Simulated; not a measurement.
# Te2Rb4As6, r2SCAN: a self-consistent calculation at fixed positions

Program: an electronic-structure code (development build), plane waves with its own PAW datasets. The cell is a known structure type with other elements put in, at an estimated volume. It was generated, and needn't be a real material.

## Input

Lengths are in Å, energies in eV and positions fractional. Keys for the starting density, mixing and convergence are left out.

```yaml
crystal:
  lattice:
    - [0.0, 6.975755, 0.0]
    - [6.049961, -3.487878, 0.0]
    - [0.0, 0.0, -8.063026]
  atoms:
    - { symbol: Te, position: [0.34, 0.68, 0.648] }
    - { symbol: Te, position: [0.66, 0.32, 0.352] }
    - { symbol: Rb, position: [0.666, 0.332, 0.875] }
    - { symbol: Rb, position: [0.334, 0.668, 0.125] }
    - { symbol: As, position: [0.766, 0.532, 0.546] }
    - { symbol: As, position: [0.234, 0.468, 0.454] }
    - { symbol: Rb, position: [0.0, 0.0, 0.5] }
    - { symbol: Rb, position: [0.0, 0.0, 0.0] }
    - { symbol: As, position: [0.19, 0.81, 0.781] }
    - { symbol: As, position: [0.38, 0.19, 0.219] }
    - { symbol: As, position: [0.81, 0.19, 0.219] }
    - { symbol: As, position: [0.62, 0.81, 0.781] }
kpoints:
  mp_grid: { grid: [3, 3, 3], shift: [0.0, 0.0, 0.5] }
magnetization:
  spin_polarized: false
scf:
  occupations: { method: cold, width: 0.0101 }
  lower_state_search: "off"
hamiltonian:
  pseudopotentials: { kind: paw }
  xc: r2scan
basis:
  ecutwfc: 500
```

## Result

- Free energy: -56268.7560 eV per cell, -4689.0630 eV per atom (its zero depends on the PAW datasets)
- Energy extrapolated to zero smearing: -56268.7559 eV per cell
- Valence electrons: 158
- k-points at the start of the run: 10
- Spin: not polarised

Electrons near each atom are the smooth valence density's integral over a sphere (radii in Å: Te 1.40, Rb 1.40, As 1.40). The spheres may overlap, only waves up to 11 Å⁻¹ are summed, and the values aren't ionic charges.

| Atom | Electrons |
|---|---|
| Te 1 | 15.64 |
| Te 2 | 15.64 |
| Rb 3 | 7.53 |
| Rb 4 | 7.53 |
| As 5 | 14.74 |
| As 6 | 14.74 |
| Rb 7 | 7.60 |
| Rb 8 | 7.60 |
| As 9 | 14.84 |
| As 10 | 14.84 |
| As 11 | 14.84 |
| As 12 | 14.84 |

Long-wave Fourier components of the smooth valence density, as its integral over the cell times exp(-iG·r), in electrons:

| h k l | d, Å | Re | Im |
|---|---|---|---|
| 0 0 1 | 8.063 | -22.5 | 0.00 |
| 0 1 0 | 6.050 | -10.8 | 0.00 |
| 1 0 0 | 6.043 | -14.6 | 0.00 |
| 1 -1 0 | 6.043 | -14.6 | 0.00 |
| 0 1 1 | 4.839 | -28.8 | 0.00 |
| 0 1 -1 | 4.839 | 88.4 | 0.00 |
| 1 0 1 | 4.836 | 6.92 | 0.00 |
| 1 0 -1 | 4.836 | -8.88 | 0.00 |
| 1 -1 1 | 4.836 | -8.88 | 0.00 |
| 1 -1 -1 | 4.836 | 6.92 | 0.00 |
| 0 0 2 | 4.032 | -19.4 | 0.00 |
| 1 -2 0 | 3.492 | 36.2 | 0.00 |
| 1 1 0 | 3.492 | 36.2 | 0.00 |
| 2 -1 0 | 3.488 | 22.3 | 0.00 |

This state isn't known to be the ground state.
